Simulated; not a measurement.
# KNdS2, RPBE: a self-consistent calculation at fixed positions

Program: an electronic-structure code (development build), plane waves with its own PAW datasets. The cell matches entry 2020009 of the Crystallography Open Database, at 0.980 times its volume per atom.

## Input

Lengths are in Å, energies in eV and positions fractional. Keys for the starting density, mixing and convergence are left out.

```yaml
crystal:
  lattice:
    - [2.06734268, 1.19358173, 7.25091665]
    - [-2.06734268, 1.19358173, 7.25091665]
    - [0.0, -2.38716346, 7.25091665]
  atoms:
    - { symbol: K, position: [0.0, 0.0, 0.0] }
    - { symbol: Nd, position: [0.5, 0.5, 0.5] }
    - { symbol: S, position: [0.23595, 0.23595, 0.23595] }
    - { symbol: S, position: [0.76405, 0.76405, 0.76405] }
kpoints:
  mp_grid: { grid: [5, 5, 5], shift: [0.5, 0.5, 0.5] }
magnetization:
  spin_polarized: false
scf:
  occupations: { method: gaussian, width: 0.0517 }
  lower_state_search: "off"
hamiltonian:
  pseudopotentials: { kind: paw }
  xc: rpbe
basis:
  ecutwfc: 420
```

## Result

- Free energy: -10699.5610 eV per cell, -2674.8903 eV per atom (its zero depends on the PAW datasets)
- Energy extrapolated to zero smearing: -10699.5444 eV per cell
- Valence electrons: 35
- k-points at the start of the run: 19
- Spin: not polarised

Electrons near each atom are the smooth valence density's integral over a sphere (radii in Å: K 1.40, Nd 1.40, S 1.32). The spheres may overlap, only waves up to 11 Å⁻¹ are summed, and the values aren't ionic charges.

| Atom | Electrons |
|---|---|
| K 1 | 7.86 |
| Nd 2 | 11.50 |
| S 3 | 5.39 |
| S 4 | 5.39 |

Long-wave Fourier components of the smooth valence density, as its integral over the cell times exp(-iG·r), in electrons:

| h k l | d, Å | Re | Im |
|---|---|---|---|
| 1 1 1 | 7.251 | -6.87 | 0.00 |
| 2 2 2 | 3.626 | 7.77 | 0.00 |
| 0 1 0 | 3.533 | -1.40 | 0.00 |
| 1 0 0 | 3.533 | -1.40 | 0.00 |
| 0 0 1 | 3.533 | -1.40 | 0.00 |
| 0 1 1 | 3.401 | 6.69 | 0.00 |
| 1 1 0 | 3.401 | 6.69 | 0.00 |
| 1 0 1 | 3.401 | 6.69 | 0.00 |
| 1 2 1 | 2.991 | 16.6 | 0.00 |
| 2 1 1 | 2.991 | 16.6 | 0.00 |
| 1 1 2 | 2.991 | 16.6 | 0.00 |
| 2 2 1 | 2.765 | 0.75 | 0.00 |
| 1 2 2 | 2.765 | 0.75 | 0.00 |
| 2 1 2 | 2.765 | 0.75 | 0.00 |

This state isn't known to be the ground state.
